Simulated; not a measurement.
# YbTe, RPBE: a self-consistent calculation at fixed positions

Program: an electronic-structure code (development build), plane waves with its own PAW datasets. The cell matches entry 9008775 of the Crystallography Open Database, at 0.997 times its volume per atom.

## Input

Lengths are in Å, energies in eV and positions fractional. Keys for the starting density, mixing and convergence are left out.

```yaml
crystal:
  lattice:
    - [0.0, 3.17293806, 3.17293806]
    - [3.17293806, 0.0, 3.17293806]
    - [3.17293806, 3.17293806, 0.0]
  atoms:
    - { symbol: Yb, position: [0.0, 0.0, 0.0] }
    - { symbol: Te, position: [0.5, 0.5, 0.5] }
kpoints:
  mp_grid: { grid: [5, 5, 5], shift: [0.0, 0.0, 0.0] }
magnetization:
  spin_polarized: false
scf:
  occupations: { method: fermi_dirac, width: 0.0186 }
  lower_state_search: "off"
hamiltonian:
  pseudopotentials: { kind: paw }
  xc: rpbe
basis:
  ecutwfc: 420
```

## Result

- Free energy: -20799.0196 eV per cell, -10399.5098 eV per atom (its zero depends on the PAW datasets)
- Energy extrapolated to zero smearing: -20799.0186 eV per cell
- Valence electrons: 40
- k-points at the start of the run: 10
- Spin: not polarised

Electrons near each atom are the smooth valence density's integral over a sphere (radii in Å: Yb 1.40, Te 1.40). The spheres may overlap, only waves up to 11 Å⁻¹ are summed, and the values aren't ionic charges.

| Atom | Electrons |
|---|---|
| Yb 1 | 22.02 |
| Te 2 | 14.26 |

Long-wave Fourier components of the smooth valence density, as its integral over the cell times exp(-iG·r), in electrons:

| h k l | d, Å | Re | Im |
|---|---|---|---|
| 0 0 1 | 3.664 | 7.20 | 0.00 |
| 0 1 0 | 3.664 | 7.20 | 0.00 |
| 1 0 0 | 3.664 | 7.20 | 0.00 |
| 1 1 1 | 3.664 | 7.20 | 0.00 |
| 0 1 1 | 3.173 | 26.9 | 0.00 |
| 1 0 1 | 3.173 | 26.9 | 0.00 |
| 1 1 0 | 3.173 | 26.9 | 0.00 |
| 0 1 -1 | 2.244 | 20.3 | 0.00 |
| 1 0 -1 | 2.244 | 20.3 | 0.00 |
| 1 1 2 | 2.244 | 20.3 | 0.00 |
| 1 2 1 | 2.244 | 20.3 | 0.00 |
| 1 -1 0 | 2.244 | 20.3 | 0.00 |
| 2 1 1 | 2.244 | 20.3 | 0.00 |
| 0 1 2 | 1.913 | 5.88 | 0.00 |

This state isn't known to be the ground state.
